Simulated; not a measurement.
# Ni4Mn12N4, r2SCAN: a self-consistent calculation at fixed positions

Program: an electronic-structure code (development build), plane waves with its own PAW datasets. The cell is disordered. It was generated, and needn't be a real material.

## Input

Lengths are in Å, energies in eV and positions fractional. Keys for the starting density, mixing and convergence are left out.

```yaml
crystal:
  lattice:
    - [6.875606, 0.511418, -0.600383]
    - [-0.985293, 5.026543, -0.668854]
    - [-0.944126, 0.705202, 7.26095]
  atoms:
    - { symbol: Ni, position: [0.034053, 0.709856, 0.005564] }
    - { symbol: Ni, position: [0.290546, 0.792575, 0.652518] }
    - { symbol: Ni, position: [0.631715, 0.335585, 0.060556] }
    - { symbol: Ni, position: [0.001911, 0.946686, 0.71401] }
    - { symbol: Mn, position: [0.40613, 0.257029, 0.679884] }
    - { symbol: Mn, position: [0.414743, 0.929609, 0.978113] }
    - { symbol: Mn, position: [0.449068, 0.870947, 0.388022] }
    - { symbol: Mn, position: [0.987253, 0.172407, 0.012287] }
    - { symbol: Mn, position: [0.649463, 0.91513, 0.723813] }
    - { symbol: Mn, position: [0.058631, 0.398821, 0.626631] }
    - { symbol: Mn, position: [0.824534, 0.702522, 0.431407] }
    - { symbol: Mn, position: [0.74359, 0.211469, 0.404731] }
    - { symbol: Mn, position: [0.293033, 0.447665, 0.953432] }
    - { symbol: Mn, position: [0.205027, 0.474881, 0.270263] }
    - { symbol: Mn, position: [0.761447, 0.464218, 0.785785] }
    - { symbol: Mn, position: [0.10933, 0.04284, 0.406227] }
    - { symbol: "N", position: [0.535786, 0.560735, 0.243507] }
    - { symbol: "N", position: [0.896618, 0.509291, 0.202432] }
    - { symbol: "N", position: [0.228006, 0.983133, 0.167293] }
    - { symbol: "N", position: [0.484945, 0.428303, 0.441598] }
kpoints:
  mp_grid: { grid: [3, 4, 3], shift: [0.0, 0.5, 0.5] }
magnetization:
  spin_polarized: false
scf:
  occupations: { method: fermi_dirac }
  lower_state_search: "off"
hamiltonian:
  pseudopotentials: { kind: paw }
  xc: r2scan
basis:
  ecutwfc: 500
```

## Result

- Free energy: -71743.7610 eV per cell, -3587.1881 eV per atom (its zero depends on the PAW datasets)
- Energy extrapolated to zero smearing: -71743.1600 eV per cell
- Valence electrons: 272
- k-points at the start of the run: 18
- Spin: not polarised

Electrons near each atom are the smooth valence density's integral over a sphere (radii in Å: Ni 1.38, Mn 1.40, N 1.02). The spheres may overlap, only waves up to 11 Å⁻¹ are summed, and the values aren't ionic charges.

| Atom | Electrons |
|---|---|
| Ni 1 | 17.91 |
| Ni 2 | 17.89 |
| Ni 3 | 17.86 |
| Ni 4 | 17.79 |
| Mn 5 | 14.57 |
| Mn 6 | 14.37 |
| Mn 7 | 14.68 |
| Mn 8 | 14.47 |
| Mn 9 | 14.42 |
| Mn 10 | 14.57 |
| Mn 11 | 14.53 |
| Mn 12 | 14.37 |
| Mn 13 | 14.53 |
| Mn 14 | 14.65 |
| Mn 15 | 14.40 |
| Mn 16 | 14.62 |
| N 17 | 4.70 |
| N 18 | 4.67 |
| N 19 | 4.74 |
| N 20 | 4.68 |

Long-wave Fourier components of the smooth valence density, as the integral over the cell of the density times exp(-iG·r), in electrons:

| h k l | d, Å | Re | Im |
|---|---|---|---|
| 0 0 1 | 7.194 | -3.24 | 19.5 |
| 1 0 0 | 6.731 | 12.6 | -16.1 |
| 1 0 -1 | 5.522 | 0.33 | -7.30 |
| 0 1 0 | 5.134 | 0.41 | -0.31 |
| 1 0 1 | 4.472 | 2.28 | -0.52 |
| 1 -1 0 | 4.319 | -16.5 | -13.4 |
| 0 1 -1 | 4.245 | -11.0 | -25.3 |
| 0 1 1 | 4.115 | -25.8 | 4.36 |
| 1 -1 -1 | 3.889 | -11.3 | -14.8 |
| 1 1 0 | 3.880 | 14.3 | -3.12 |
| 1 1 -1 | 3.643 | 16.0 | 16.9 |
| 0 0 2 | 3.597 | 11.2 | -1.70 |
| 1 -1 1 | 3.541 | -4.57 | -8.08 |
| 1 0 -2 | 3.489 | 21.8 | 4.40 |

This state isn't known to be the ground state. Spin polarisation was switched off, and a magnetic state may lie much lower.
